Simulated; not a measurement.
# O10La3Re2, a composed functional: a self-consistent calculation at fixed positions

Program: an electronic-structure code (development build), plane waves with its own PAW datasets. The cell is strained, with displaced atoms. It was generated, and needn't be a real material.

## Input

Lengths are in Å, energies in eV and positions fractional. Keys for the starting density, mixing and convergence are left out.

```yaml
crystal:
  lattice:
    - [4.024424, 4.002831, 0.002184]
    - [4.024283, -4.002689, -0.004721]
    - [3.115562, -0.005585, -6.540263]
  atoms:
    - { symbol: O, position: [0.67035, 0.702149, 0.517963] }
    - { symbol: O, position: [0.278691, 0.299128, 0.496243] }
    - { symbol: O, position: [0.887874, 0.889811, 0.726778] }
    - { symbol: O, position: [0.100083, 0.107856, 0.286305] }
    - { symbol: La, position: [0.259287, 0.754096, 0.5135] }
    - { symbol: La, position: [0.721172, 0.249868, 0.507976] }
    - { symbol: O, position: [0.417883, 0.908215, 0.761559] }
    - { symbol: O, position: [0.101928, 0.567812, 0.227696] }
    - { symbol: O, position: [0.599252, 0.144848, 0.213531] }
    - { symbol: O, position: [0.908957, 0.422838, 0.765702] }
    - { symbol: La, position: [0.014508, 0.982057, 0.017193] }
    - { symbol: Re, position: [0.645604, 0.623388, 0.839255] }
    - { symbol: Re, position: [0.35244, 0.355919, 0.179617] }
    - { symbol: O, position: [0.649549, 0.637017, 0.09108] }
    - { symbol: O, position: [0.356089, 0.358095, 0.9021] }
kpoints:
  mp_grid: { grid: [4, 4, 3], shift: [0.0, 0.0, 0.0] }
magnetization:
  spin_polarized: false
scf:
  occupations: { method: fermi_dirac }
  lower_state_search: "off"
hamiltonian:
  pseudopotentials: { kind: paw }
  xc:
    exchange: { pbe: { weight: 1.0, kappa: 1.068, mu: 0.2599 } }
    correlation: lda
basis:
  ecutwfc: 420
```

## Result

- Free energy: -46937.4144 eV per cell, -3129.1610 eV per atom (its zero depends on the PAW datasets)
- Energy extrapolated to zero smearing: -46937.3448 eV per cell
- Valence electrons: 123
- k-points at the start of the run: 26
- Spin: not polarised

Electrons near each atom are the smooth valence density's integral over a sphere (radii in Å: O 0.95, La 1.40, Re 1.40). The spheres may overlap, only waves up to 11 Å⁻¹ are summed, and the values aren't ionic charges.

| Atom | Electrons |
|---|---|
| O 1 | 5.70 |
| O 2 | 5.68 |
| O 3 | 5.84 |
| O 4 | 5.89 |
| La 5 | 8.18 |
| La 6 | 8.12 |
| O 7 | 5.70 |
| O 8 | 5.77 |
| O 9 | 5.77 |
| O 10 | 5.71 |
| La 11 | 8.07 |
| Re 12 | 14.45 |
| Re 13 | 14.70 |
| O 14 | 5.80 |
| O 15 | 5.73 |

Long-wave Fourier components of the smooth valence density, as the integral over the cell of the density times exp(-iG·r), in electrons:

| h k l | d, Å | Re | Im |
|---|---|---|---|
| 0 0 1 | 6.539 | 2.53 | 0.56 |
| 1 0 0 | 5.382 | -10.6 | -0.89 |
| 0 1 0 | 5.378 | -11.9 | -1.86 |
| 0 1 1 | 5.014 | -25.2 | 0.82 |
| 1 0 1 | 5.009 | -20.3 | 0.27 |
| 1 -1 0 | 4.003 | 25.0 | -2.08 |
| 1 1 1 | 3.986 | 18.6 | -0.53 |
| 1 1 0 | 3.633 | -3.15 | -0.17 |
| 1 0 -1 | 3.628 | 13.1 | 2.82 |
| 0 1 -1 | 3.624 | 12.4 | 0.31 |
| 1 -1 -1 | 3.417 | 16.2 | -1.45 |
| 1 -1 1 | 3.411 | 17.8 | -4.52 |
| 0 1 2 | 3.301 | -1.00 | 1.23 |
| 1 0 2 | 3.298 | -4.87 | 0.44 |

This state isn't known to be the ground state.
